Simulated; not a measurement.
# TaSn, a composed functional: a self-consistent calculation at fixed positions

Program: an electronic-structure code (development build), plane waves with its own PAW datasets. The system is an isolated atom, molecule or cluster in a periodic box.

## Input

Lengths are in Å, energies in eV and positions fractional. Keys for the starting density, mixing and convergence are left out.

```yaml
crystal:
  lattice:
    - [10.73038, 0.0, 0.0]
    - [0.0, 10.73038, 0.0]
    - [0.0, 0.0, 10.73038]
  atoms:
    - { symbol: Ta, position: [0.5, 0.5, 0.360939885], spin: 3.0 }
    - { symbol: Sn, position: [0.5, 0.5, 0.639060115] }
kpoints:
  mp_grid: { grid: [1, 1, 1], shift: [0.0, 0.0, 0.0] }
magnetization:
  spin_polarized: true
scf:
  occupations: { method: fermi_dirac, width: 0.0362 }
hamiltonian:
  pseudopotentials: { kind: paw }
  xc: { exchange: pbe, correlation: vwn5 }
basis:
  ecutwfc: 420
```

## Result

- Free energy: -16092.8370 eV per cell, -8046.4185 eV per atom (its zero depends on the PAW datasets)
- Energy extrapolated to zero smearing: -16092.8140 eV per cell
- Valence electrons: 27
- k-points at the start of the run: 1
- Spin: collinear
- Total spin moment of the cell: about 4.6 μB

Electrons near each atom are the smooth valence density's integral over a sphere (radii in Å: Ta 1.40, Sn 1.40). The spheres may overlap, only waves up to 11 Å⁻¹ are summed, and the values aren't ionic charges. The spin moments are the program's own, from other spheres that don't overlap.

| Atom | Electrons | Spin moment, μB |
|---|---|---|
| Ta 1 | 10.85 | 2.25 |
| Sn 2 | 12.04 | 0.37 |

Long-wave Fourier components of the smooth valence density, as its integral over the cell times exp(-iG·r), in electrons:

| h k l | d, Å | Re | Im |
|---|---|---|---|
| 0 0 1 | 10.730 | -16.4 | 0.87 |
| 0 1 0 | 10.730 | -25.4 | 0.00 |
| 1 0 0 | 10.730 | -25.4 | 0.00 |
| 0 1 1 | 7.588 | 15.5 | -0.94 |
| 0 1 -1 | 7.588 | 15.5 | 0.94 |
| 1 0 1 | 7.588 | 15.5 | -0.94 |
| 1 0 -1 | 7.588 | 15.5 | 0.94 |
| 1 1 0 | 7.588 | 24.0 | 0.00 |
| 1 -1 0 | 7.588 | 24.0 | 0.00 |
| 1 1 1 | 6.195 | -14.7 | 1.01 |
| 1 1 -1 | 6.195 | -14.7 | -1.01 |
| 1 -1 1 | 6.195 | -14.7 | 1.01 |
| 1 -1 -1 | 6.195 | -14.7 | -1.01 |
| 0 0 2 | 5.365 | -3.54 | -1.06 |

This state isn't known to be the ground state.
